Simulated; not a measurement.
# C8Hf6Ir2, a composed functional: a self-consistent calculation at fixed positions

Program: an electronic-structure code (development build), plane waves with its own PAW datasets. The cell is a known structure type with other elements put in, at an estimated volume. It was generated, and needn't be a real material.

## Input

Lengths are in Å, energies in eV and positions fractional. Keys for the starting density, mixing and convergence are left out.

```yaml
crystal:
  lattice:
    - [5.558562, 0.0, 0.0]
    - [2.779281, -6.075644, 0.0]
    - [1.471377, 0.0, -5.360077]
  atoms:
    - { symbol: C, position: [0.2901, 0.2582, 0.9187] }
    - { symbol: C, position: [0.4517, 0.2582, 0.0813] }
    - { symbol: C, position: [0.7099, 0.7418, 0.0813] }
    - { symbol: C, position: [0.5483, 0.7418, 0.9187] }
    - { symbol: C, position: [0.0466, 0.7438, 0.4184] }
    - { symbol: C, position: [0.2096, 0.7438, 0.5816] }
    - { symbol: C, position: [0.9534, 0.2562, 0.5816] }
    - { symbol: C, position: [0.7904, 0.2562, 0.4184] }
    - { symbol: Hf, position: [0.18953, 0.62094, 0.0] }
    - { symbol: Hf, position: [0.81047, 0.37906, 0.0] }
    - { symbol: Hf, position: [0.30846, 0.38308, 0.5] }
    - { symbol: Hf, position: [0.69154, 0.61692, 0.5] }
    - { symbol: Hf, position: [0.761, 0.0, 0.7621] }
    - { symbol: Hf, position: [0.239, 0.0, 0.2379] }
    - { symbol: Ir, position: [0.27099, 0.0, 0.72876] }
    - { symbol: Ir, position: [0.72901, 0.0, 0.27124] }
kpoints:
  mp_grid: { grid: [4, 3, 4], shift: [0.5, 0.0, 0.5] }
magnetization:
  spin_polarized: false
scf:
  occupations: { method: fermi_dirac, width: 0.0135 }
  lower_state_search: "off"
hamiltonian:
  pseudopotentials: { kind: paw }
  xc: { exchange: r2scan, correlation: pbe }
basis:
  ecutwfc: 500
```

## Result

- Free energy: -120301.1470 eV per cell, -7518.8217 eV per atom (its zero depends on the PAW datasets)
- Energy extrapolated to zero smearing: -120301.1452 eV per cell
- Valence electrons: 222
- k-points at the start of the run: 24
- Spin: not polarised

Electrons near each atom are the smooth valence density's integral over a sphere (radii in Å: C 1.06, Hf 1.40, Ir 1.40). The spheres may overlap, only waves up to 11 Å⁻¹ are summed, and the values aren't ionic charges.

| Atom | Electrons |
|---|---|
| C 1 | 4.34 |
| C 2 | 4.34 |
| C 3 | 4.34 |
| C 4 | 4.34 |
| C 5 | 4.33 |
| C 6 | 4.34 |
| C 7 | 4.33 |
| C 8 | 4.34 |
| Hf 9 | 24.30 |
| Hf 10 | 24.30 |
| Hf 11 | 24.34 |
| Hf 12 | 24.34 |
| Hf 13 | 24.33 |
| Hf 14 | 24.33 |
| Ir 15 | 16.60 |
| Ir 16 | 16.60 |

Long-wave Fourier components of the smooth valence density, as its integral over the cell times exp(-iG·r), in electrons:

| h k l | d, Å | Re | Im |
|---|---|---|---|
| 0 1 0 | 6.076 | 6.54 | 0.00 |
| 0 0 1 | 5.360 | -0.37 | 0.00 |
| 1 0 0 | 4.904 | -0.04 | 0.00 |
| 1 1 0 | 4.904 | -0.04 | 0.00 |
| 1 0 1 | 4.154 | 6.20 | 0.00 |
| 1 1 1 | 4.154 | 6.20 | 0.00 |
| 0 1 1 | 4.019 | 0.35 | 0.00 |
| 0 1 -1 | 4.019 | 0.35 | 0.00 |
| 1 0 -1 | 3.248 | 28.8 | 0.00 |
| 1 1 -1 | 3.248 | 28.8 | 0.00 |
| 1 2 0 | 3.232 | -0.78 | 0.00 |
| 1 -1 0 | 3.232 | -0.78 | 0.00 |
| 0 2 0 | 3.038 | 41.5 | 0.00 |
| 1 2 1 | 2.986 | -69.5 | 0.00 |

This state isn't known to be the ground state.
